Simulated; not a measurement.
# O4Na2Mn2, r2SCAN +U: a self-consistent calculation at fixed positions

Program: an electronic-structure code (development build), plane waves with its own PAW datasets. The cell matches entry 1527537 of the Crystallography Open Database, at 0.967 times its volume per atom.

## Input

Lengths are in Å, energies in eV and positions fractional. Keys for the starting density, mixing and convergence are left out.

```yaml
crystal:
  lattice:
    - [2.8269853, 0.0, 0.0]
    - [0.0, 6.26702792, 0.0]
    - [0.0, 0.0, 4.73141821]
  atoms:
    - { symbol: O, position: [0.25, 0.172, 0.75] }
    - { symbol: O, position: [0.75, 0.828, 0.25] }
    - { symbol: Na, position: [0.25, 0.133, 0.25] }
    - { symbol: Na, position: [0.75, 0.867, 0.75] }
    - { symbol: O, position: [0.25, 0.582, 0.75] }
    - { symbol: O, position: [0.75, 0.418, 0.25] }
    - { symbol: Mn, position: [0.25, 0.6265, 0.25], spin: 4.5 }
    - { symbol: Mn, position: [0.75, 0.3735, 0.75], spin: -4.5 }
kpoints:
  mp_grid: { grid: [6, 3, 4], shift: [0.5, 0.0, 0.5] }
magnetization:
  spin_polarized: true
scf:
  occupations: { method: gaussian, width: 0.1043 }
hamiltonian:
  pseudopotentials: { kind: paw }
  xc: r2scan
  hubbard:
    projectors: all-electron-ortho-atomic
    sites: [{ species: Mn, l: d, u_eff: 3.76 }]
basis:
  ecutwfc: 500
```

## Result

- Free energy: -13062.4678 eV per cell, -1632.8085 eV per atom (its zero depends on the PAW datasets)
- Energy extrapolated to zero smearing: -13062.4678 eV per cell
- Valence electrons: 72
- k-points at the start of the run: 12
- Spin: collinear
- Total spin moment of the cell: about 0.0 μB

Electrons near each atom are the smooth valence density's integral over a sphere (radii in Å: O 0.95, Na 1.40, Mn 1.40). The spheres may overlap, only waves up to 11 Å⁻¹ are summed, and the values aren't ionic charges. The spin moments are the program's own, from other spheres that don't overlap.

| Atom | Electrons | Spin moment, μB |
|---|---|---|
| O 1 | 5.79 | 0.02 |
| O 2 | 5.79 | -0.02 |
| Na 3 | 8.57 | 0.00 |
| Na 4 | 8.57 | 0.00 |
| O 5 | 5.80 | 0.10 |
| O 6 | 5.80 | -0.10 |
| Mn 7 | 15.13 | 3.36 |
| Mn 8 | 15.13 | -3.36 |

Long-wave Fourier components of the smooth valence density, as its integral over the cell times exp(-iG·r), in electrons:

| h k l | d, Å | Re | Im |
|---|---|---|---|
| 0 1 0 | 6.267 | -12.3 | 0.00 |
| 0 1 1 | 3.776 | 9.58 | 0.00 |
| 0 1 -1 | 3.776 | -9.58 | 0.00 |
| 0 2 0 | 3.134 | -2.20 | 0.00 |
| 0 2 1 | 2.612 | -17.3 | 0.00 |
| 0 2 -1 | 2.612 | 17.3 | 0.00 |
| 1 1 0 | 2.577 | 0.76 | 0.00 |
| 1 -1 0 | 2.577 | -0.76 | 0.00 |
| 1 0 1 | 2.427 | -14.4 | 0.00 |
| 1 0 -1 | 2.427 | 14.4 | 0.00 |
| 0 0 2 | 2.366 | -44.2 | 0.00 |
| 1 1 1 | 2.263 | 1.12 | 0.00 |
| 1 1 -1 | 2.263 | -1.12 | 0.00 |
| 1 -1 1 | 2.263 | 1.12 | 0.00 |

This state isn't known to be the ground state.
